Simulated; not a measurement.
# Se4Rh2Ni, PBE: a self-consistent calculation at fixed positions

Program: an electronic-structure code (development build), plane waves with its own PAW datasets. The cell is strained, with displaced atoms. It was generated, and needn't be a real material.

## Input

Lengths are in Å, energies in eV and positions fractional. Keys for the starting density, mixing and convergence are left out.

```yaml
crystal:
  lattice:
    - [-0.046854, 3.552368, 0.002973]
    - [5.983982, -1.855265, 0.074711]
    - [2.81952, -0.042819, -5.257699]
  atoms:
    - { symbol: Se, position: [0.001153, 0.232999, 0.586355] }
    - { symbol: Se, position: [0.928437, 0.759183, 0.445718] }
    - { symbol: Se, position: [0.597657, 0.276163, 0.023865] }
    - { symbol: Se, position: [0.257583, 0.697788, 0.018553] }
    - { symbol: Rh, position: [0.693745, 0.489243, 0.255557] }
    - { symbol: Rh, position: [0.268787, 0.538557, 0.690126] }
    - { symbol: Ni, position: [0.982016, 0.019921, 0.974084] }
kpoints:
  mp_grid: { grid: [5, 4, 4], shift: [0.5, 0.5, 0.5] }
magnetization:
  spin_polarized: false
scf:
  occupations: { method: fermi_dirac }
  lower_state_search: "off"
hamiltonian:
  pseudopotentials: { kind: paw }
  xc: pbe
basis:
  ecutwfc: 420
```

## Result

- Free energy: -40520.5213 eV per cell, -5788.6459 eV per atom (its zero depends on the PAW datasets)
- Energy extrapolated to zero smearing: -40520.4593 eV per cell
- Valence electrons: 116
- k-points at the start of the run: 40
- Spin: not polarised

Electrons near each atom are the smooth valence density's integral over a sphere (radii in Å: Se 1.40, Rh 1.40, Ni 1.38). The spheres may overlap, only waves up to 11 Å⁻¹ are summed, and the values aren't ionic charges.

| Atom | Electrons |
|---|---|
| Se 1 | 15.66 |
| Se 2 | 15.56 |
| Se 3 | 15.38 |
| Se 4 | 15.64 |
| Rh 5 | 17.07 |
| Rh 6 | 16.96 |
| Ni 7 | 18.15 |

Long-wave Fourier components of the smooth valence density, as the integral over the cell of the density times exp(-iG·r), in electrons:

| h k l | d, Å | Re | Im |
|---|---|---|---|
| 0 0 1 | 5.293 | 12.7 | 0.50 |
| 0 1 0 | 5.288 | -16.7 | -0.06 |
| 0 1 1 | 5.096 | 20.1 | 0.37 |
| 1 -1 0 | 3.390 | 6.88 | -1.09 |
| 1 0 0 | 3.344 | 20.8 | 1.00 |
| 0 1 -1 | 3.095 | 4.84 | -8.38 |
| 1 -1 -1 | 3.071 | 23.5 | -5.14 |
| 1 0 1 | 3.031 | 7.25 | 4.63 |
| 0 1 2 | 2.980 | 12.1 | 11.8 |
| 0 2 1 | 2.977 | 17.6 | -2.84 |
| 1 -1 1 | 2.678 | -34.2 | -6.92 |
| 1 0 -1 | 2.660 | -31.4 | -11.4 |
| 1 -2 -1 | 2.652 | 28.2 | 12.6 |
| 0 0 2 | 2.647 | 27.2 | -9.57 |

This state isn't known to be the ground state. Spin polarisation was switched off, and a magnetic state may lie much lower.
